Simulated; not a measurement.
# Mo2Te2Co2CdV3, r2SCAN +U: a self-consistent calculation at fixed positions

Program: an electronic-structure code (development build), plane waves with its own PAW datasets. The cell is a stack of two films. It was generated, and needn't be a real material.

## Input

Lengths are in Å, energies in eV and positions fractional. Keys for the starting density, mixing and convergence are left out.

```yaml
crystal:
  lattice:
    - [7.917821, -0.030281, -0.041244]
    - [0.019115, -4.975666, 0.00816]
    - [-0.048671, -0.015255, 9.295431]
  atoms:
    - { symbol: Mo, position: [0.702397, 0.255446, 0.155756], spin: 2.0 }
    - { symbol: Mo, position: [0.616218, 0.747031, 0.476604], spin: -2.0 }
    - { symbol: Te, position: [0.18658, 0.248239, 0.158197] }
    - { symbol: Te, position: [0.157701, 0.744293, 0.482111] }
    - { symbol: Co, position: [0.435927, 0.739388, 0.158713], spin: 3.0 }
    - { symbol: Co, position: [0.884747, 0.237053, 0.472272], spin: -3.0 }
    - { symbol: Cd, position: [0.340117, 0.581244, 0.901742] }
    - { symbol: V, position: [0.081545, 0.077026, 0.744896], spin: 2.0 }
    - { symbol: V, position: [0.58557, 0.086624, 0.748064], spin: -2.0 }
    - { symbol: V, position: [0.830701, 0.587486, 0.908186], spin: 2.0 }
kpoints:
  mp_grid: { grid: [3, 4, 2], shift: [0.5, 0.0, 0.0] }
magnetization:
  spin_polarized: true
scf:
  occupations: { method: fermi_dirac }
hamiltonian:
  pseudopotentials: { kind: paw }
  xc: r2scan
  hubbard:
    projectors: all-electron-ortho-atomic
    sites:
      - { species: Co, l: d, u_eff: 5.63 }
      - { species: V, l: d, u_eff: 2.36 }
basis:
  ecutwfc: 500
```

## Result

- Free energy: -51184.5463 eV per cell, -5118.4546 eV per atom (its zero depends on the PAW datasets)
- Energy extrapolated to zero smearing: -51184.4536 eV per cell
- Valence electrons: 153
- k-points at the start of the run: 14
- Spin: collinear
- Total spin moment of the cell: about 3.7 μB

Electrons near each atom are the smooth valence density's integral over a sphere (radii in Å: Mo 1.40, Te 1.40, Co 1.39, Cd 1.40, V 1.40). The spheres may overlap, only waves up to 11 Å⁻¹ are summed, and the values aren't ionic charges. The spin moments are the program's own, from other spheres that don't overlap.

| Atom | Electrons | Spin moment, μB |
|---|---|---|
| Mo 1 | 12.09 | 3.69 |
| Mo 2 | 12.08 | -3.74 |
| Te 3 | 13.92 | -0.09 |
| Te 4 | 13.94 | 0.02 |
| Co 5 | 15.94 | 1.95 |
| Co 6 | 15.87 | -1.99 |
| Cd 7 | 18.61 | 0.01 |
| V 8 | 11.52 | 3.18 |
| V 9 | 11.57 | -3.31 |
| V 10 | 11.51 | 3.25 |

Long-wave Fourier components of the smooth valence density, as its integral over the cell times exp(-iG·r), in electrons:

| h k l | d, Å | Re | Im |
|---|---|---|---|
| 0 0 1 | 9.295 | 5.60 | -1.45 |
| 1 0 0 | 7.917 | -6.24 | -5.91 |
| 1 0 -1 | 6.059 | -18.8 | -20.8 |
| 1 0 1 | 5.996 | -22.4 | -7.82 |
| 0 1 0 | 4.976 | -5.98 | 3.41 |
| 0 0 2 | 4.647 | 9.94 | 0.48 |
| 0 1 1 | 4.393 | -24.2 | 4.39 |
| 0 1 -1 | 4.380 | -16.8 | -7.00 |
| 1 1 0 | 4.227 | 25.1 | -22.4 |
| 1 -1 0 | 4.198 | -13.8 | 33.1 |
| 1 0 -2 | 4.026 | 17.6 | -1.88 |
| 1 0 2 | 3.990 | 8.02 | 16.7 |
| 2 0 0 | 3.959 | -10.3 | -4.18 |
| 1 1 -1 | 3.852 | 10.3 | 6.25 |

This state isn't known to be the ground state.
